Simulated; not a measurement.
# Nd4O8, r2SCAN: a self-consistent calculation at fixed positions

Program: an electronic-structure code (development build), plane waves with its own PAW datasets. The cell is a slab in vacuum. It was generated, and needn't be a real material.

## Input

Lengths are in Å, energies in eV and positions fractional. Keys for the starting density, mixing and convergence are left out.

```yaml
crystal:
  lattice:
    - [5.319752, 0.0, 0.0]
    - [-0.005597, -5.161473, 0.0]
    - [0.0, 0.0, 13.553947]
  atoms:
    - { symbol: Nd, position: [0.009674, 0.000818, 0.23945] }
    - { symbol: Nd, position: [0.511001, 0.494779, 0.24077] }
    - { symbol: Nd, position: [0.005608, 0.48417, 0.048271] }
    - { symbol: Nd, position: [0.503752, 0.99134, 0.04382] }
    - { symbol: O, position: [0.258809, 0.25853, 0.340016] }
    - { symbol: O, position: [0.267986, 0.765016, 0.33241] }
    - { symbol: O, position: [0.769975, 0.251224, 0.341773] }
    - { symbol: O, position: [0.771644, 0.764532, 0.338627] }
    - { symbol: O, position: [0.256125, 0.24727, 0.146914] }
    - { symbol: O, position: [0.266316, 0.772146, 0.144732] }
    - { symbol: O, position: [0.765839, 0.254351, 0.150176] }
    - { symbol: O, position: [0.755998, 0.748757, 0.141205] }
kpoints:
  mp_grid: { grid: [4, 4, 1], shift: [0.0, 0.0, 0.0] }
magnetization:
  spin_polarized: false
scf:
  occupations: { method: fermi_dirac, width: 0.0593 }
  lower_state_search: standard
hamiltonian:
  pseudopotentials: { kind: paw }
  xc: r2scan
basis:
  ecutwfc: 500
```

## Result

- Free energy: -33922.9250 eV per cell, -2826.9104 eV per atom (its zero depends on the PAW datasets)
- Energy extrapolated to zero smearing: -33922.7135 eV per cell
- Valence electrons: 104
- k-points at the start of the run: 10
- Spin: not polarised

Electrons near each atom are the smooth valence density's integral over a sphere (radii in Å: Nd 1.40, O 0.95). The spheres may overlap, only waves up to 11 Å⁻¹ are summed, and the values aren't ionic charges.

| Atom | Electrons |
|---|---|
| Nd 1 | 11.86 |
| Nd 2 | 11.74 |
| Nd 3 | 11.69 |
| Nd 4 | 11.69 |
| O 5 | 5.40 |
| O 6 | 5.43 |
| O 7 | 5.39 |
| O 8 | 5.40 |
| O 9 | 5.77 |
| O 10 | 5.76 |
| O 11 | 5.77 |
| O 12 | 5.75 |

Long-wave Fourier components of the smooth valence density, as its integral over the cell times exp(-iG·r), in electrons:

| h k l | d, Å | Re | Im |
|---|---|---|---|
| 0 0 1 | 13.554 | 28.7 | -73.4 |
| 0 0 2 | 6.777 | -19.5 | -17.5 |
| 1 0 0 | 5.320 | 0.50 | -0.09 |
| 0 1 0 | 5.162 | 1.40 | -0.93 |
| 1 0 1 | 4.952 | -0.49 | -0.98 |
| 1 0 -1 | 4.952 | -0.17 | 0.37 |
| 0 1 1 | 4.824 | -0.36 | -0.70 |
| 0 1 -1 | 4.824 | 0.88 | 1.03 |
| 0 0 3 | 4.518 | 10.0 | -6.53 |
| 1 0 2 | 4.184 | -0.71 | 0.27 |
| 1 0 -2 | 4.184 | -0.17 | 0.43 |
| 0 1 2 | 4.106 | 0.04 | 0.32 |
| 0 1 -2 | 4.106 | -0.37 | -0.06 |
| 1 -1 0 | 3.706 | 0.04 | 0.59 |

This state isn't known to be the ground state.
